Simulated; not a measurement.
# Ba2Zn2P2F2, PBE: a self-consistent calculation at fixed positions

Program: an electronic-structure code (development build), plane waves with its own PAW datasets. The cell is strained, with displaced atoms. It was generated, and needn't be a real material.

## Input

Lengths are in Å, energies in eV and positions fractional. Keys for the starting density, mixing and convergence are left out.

```yaml
crystal:
  lattice:
    - [4.141738, 0.004103, 0.006694]
    - [0.004103, 4.122112, -0.004152]
    - [0.015231, -0.009447, 9.288792]
  atoms:
    - { symbol: Ba, position: [0.249298, 0.246857, 0.332927] }
    - { symbol: Ba, position: [0.741159, 0.733521, 0.674078] }
    - { symbol: Zn, position: [0.242818, 0.749762, 0.998251] }
    - { symbol: Zn, position: [0.778891, 0.232833, 0.00114] }
    - { symbol: P, position: [0.726539, 0.73702, 0.150944] }
    - { symbol: P, position: [0.247046, 0.261823, 0.855474] }
    - { symbol: F, position: [0.23888, 0.771647, 0.499779] }
    - { symbol: F, position: [0.737189, 0.255635, 0.485386] }
kpoints:
  mp_grid: { grid: [4, 5, 2], shift: [0.0, 0.5, 0.0] }
magnetization:
  spin_polarized: false
scf:
  occupations: { method: fermi_dirac }
  lower_state_search: "off"
hamiltonian:
  pseudopotentials: { kind: paw }
  xc: pbe
basis:
  ecutwfc: 420
```

## Result

- Free energy: -21674.6607 eV per cell, -2709.3326 eV per atom (its zero depends on the PAW datasets)
- Energy extrapolated to zero smearing: -21674.6591 eV per cell
- Valence electrons: 68
- k-points at the start of the run: 22
- Spin: not polarised

Electrons near each atom are the smooth valence density's integral over a sphere (radii in Å: Ba 1.40, Zn 1.40, P 1.39, F 0.96). The spheres may overlap, only waves up to 11 Å⁻¹ are summed, and the values aren't ionic charges.

| Atom | Electrons |
|---|---|
| Ba 1 | 7.43 |
| Ba 2 | 7.39 |
| Zn 3 | 11.38 |
| Zn 4 | 11.38 |
| P 5 | 4.58 |
| P 6 | 4.63 |
| F 7 | 6.72 |
| F 8 | 6.72 |

Long-wave Fourier components of the smooth valence density, as its integral over the cell times exp(-iG·r), in electrons:

| h k l | d, Å | Re | Im |
|---|---|---|---|
| 0 0 1 | 9.289 | 6.32 | -0.55 |
| 0 0 2 | 4.644 | 24.4 | 1.66 |
| 1 0 0 | 4.142 | 1.46 | -0.22 |
| 0 1 0 | 4.122 | 0.73 | -0.05 |
| 1 0 1 | 3.787 | -1.36 | 0.14 |
| 1 0 -1 | 3.778 | 5.52 | -0.17 |
| 0 1 -1 | 3.771 | 5.15 | 0.71 |
| 0 1 1 | 3.765 | -4.54 | -0.29 |
| 0 0 3 | 3.096 | 9.66 | -1.73 |
| 1 0 2 | 3.096 | 11.2 | -0.21 |
| 1 0 -2 | 3.086 | -7.02 | -1.01 |
| 0 1 -2 | 3.086 | -8.74 | -0.59 |
| 0 1 2 | 3.080 | 12.2 | 0.04 |
| 1 1 0 | 2.925 | 17.5 | -1.25 |

This state isn't known to be the ground state.
